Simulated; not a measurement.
# O2H2, PBE: a self-consistent calculation at fixed positions

Program: an electronic-structure code (development build), plane waves with its own PAW datasets. The system is an isolated atom, molecule or cluster in a periodic box.

## Input

Lengths are in Å, energies in eV and positions fractional. Keys for the starting density, mixing and convergence are left out.

```yaml
crystal:
  lattice:
    - [10.425584, 0.0, 0.0]
    - [0.0, 9.713862, 0.0]
    - [0.0, 0.0, 9.416214]
  atoms:
    - { symbol: O, position: [0.510662822, 0.564974305, 0.454514023] }
    - { symbol: O, position: [0.450327803, 0.518201435, 0.551223058] }
    - { symbol: H, position: [0.594672145, 0.529349236, 0.448776942] }
    - { symbol: H, position: [0.405327855, 0.435025695, 0.509308945] }
kpoints:
  mp_grid: { grid: [1, 1, 1], shift: [0.0, 0.0, 0.0] }
magnetization:
  spin_polarized: false
scf:
  occupations: { method: fixed }
  lower_state_search: "off"
hamiltonian:
  pseudopotentials: { kind: paw }
  xc: pbe
basis:
  ecutwfc: 420
```

## Result

- Free energy: -1161.6302 eV per cell, -290.4075 eV per atom (its zero depends on the PAW datasets)
- Valence electrons: 14
- k-points at the start of the run: 1
- Spin: not polarised

Electrons near each atom are the smooth valence density's integral over a sphere (radii in Å: O 0.95, H 0.66). The spheres may overlap, only waves up to 11 Å⁻¹ are summed, and the values aren't ionic charges.

| Atom | Electrons |
|---|---|
| O 1 | 6.42 |
| O 2 | 6.34 |
| H 3 | 1.13 |
| H 4 | 0.96 |

Long-wave Fourier components of the smooth valence density, as its integral over the cell times exp(-iG·r), in electrons:

| h k l | d, Å | Re | Im |
|---|---|---|---|
| 1 0 0 | 10.426 | -13.0 | -1.47 |
| 0 1 0 | 9.714 | -12.9 | 2.97 |
| 0 0 1 | 9.416 | -12.8 | 0.03 |
| 1 1 0 | 7.107 | 11.8 | -1.43 |
| 1 -1 0 | 7.107 | 12.1 | 4.28 |
| 1 0 1 | 6.988 | 12.8 | 1.39 |
| 1 0 -1 | 6.988 | 11.1 | 1.32 |
| 0 1 1 | 6.761 | 12.3 | -2.88 |
| 0 1 -1 | 6.761 | 11.3 | -2.55 |
| 1 1 1 | 5.673 | -12.1 | 1.52 |
| 1 1 -1 | 5.673 | -9.49 | 1.09 |
| 1 -1 1 | 5.673 | -11.4 | -3.95 |
| 1 -1 -1 | 5.673 | -10.9 | -3.90 |
| 2 0 0 | 5.213 | 10.5 | 2.49 |

This state isn't known to be the ground state.
